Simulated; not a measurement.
# C2H2, a composed functional: a self-consistent calculation at fixed positions

Program: an electronic-structure code (development build), plane waves with its own PAW datasets. The system is an isolated atom, molecule or cluster in a periodic box.

## Input

Lengths are in Å, energies in eV and positions fractional. Keys for the starting density, mixing and convergence are left out.

```yaml
crystal:
  lattice:
    - [11.376564, 0.0, 0.0]
    - [0.0, 12.79341, 0.0]
    - [0.0, 0.0, 11.848435]
  atoms:
    - { symbol: C, position: [0.481943867, 0.466589626, 0.475651214] }
    - { symbol: C, position: [0.518661135, 0.537429821, 0.529123629] }
    - { symbol: H, position: [0.447553904, 0.397988166, 0.429729816] }
    - { symbol: H, position: [0.552446096, 0.602011834, 0.570270184] }
kpoints:
  mp_grid: { grid: [1, 1, 1], shift: [0.0, 0.0, 0.0] }
magnetization:
  spin_polarized: false
scf:
  occupations: { method: fermi_dirac }
  lower_state_search: "off"
hamiltonian:
  pseudopotentials: { kind: paw }
  xc: { exchange: r2scan, correlation: pbesol }
basis:
  ecutwfc: 500
```

## Result

- Free energy: -534.9403 eV per cell, -133.7351 eV per atom (its zero depends on the PAW datasets)
- Energy extrapolated to zero smearing: -534.9403 eV per cell
- Valence electrons: 10
- k-points at the start of the run: 1
- Spin: not polarised

Electrons near each atom are the smooth valence density's integral over a sphere (radii in Å: C 1.06, H 0.66). The spheres may overlap, only waves up to 11 Å⁻¹ are summed, and the values aren't ionic charges.

| Atom | Electrons |
|---|---|
| C 1 | 4.54 |
| C 2 | 4.62 |
| H 3 | 0.81 |
| H 4 | 0.91 |

Long-wave Fourier components of the smooth valence density, as its integral over the cell times exp(-iG·r), in electrons:

| h k l | d, Å | Re | Im |
|---|---|---|---|
| 0 1 0 | 12.793 | -9.19 | 0.10 |
| 0 0 1 | 11.848 | -9.37 | 0.12 |
| 1 0 0 | 11.377 | -9.46 | 0.02 |
| 0 1 1 | 8.693 | 7.99 | -0.20 |
| 0 1 -1 | 8.693 | 9.28 | 0.02 |
| 1 1 0 | 8.501 | 8.24 | -0.11 |
| 1 -1 0 | 8.501 | 9.18 | 0.08 |
| 1 0 1 | 8.206 | 8.53 | -0.13 |
| 1 0 -1 | 8.206 | 9.22 | 0.10 |
| 1 1 1 | 6.907 | -6.85 | 0.20 |
| 1 1 -1 | 6.907 | -8.66 | 0.00 |
| 1 -1 1 | 6.907 | -8.93 | 0.03 |
| 1 -1 -1 | 6.907 | -8.29 | -0.19 |
| 0 2 0 | 6.397 | 7.10 | -0.17 |

This state isn't known to be the ground state.
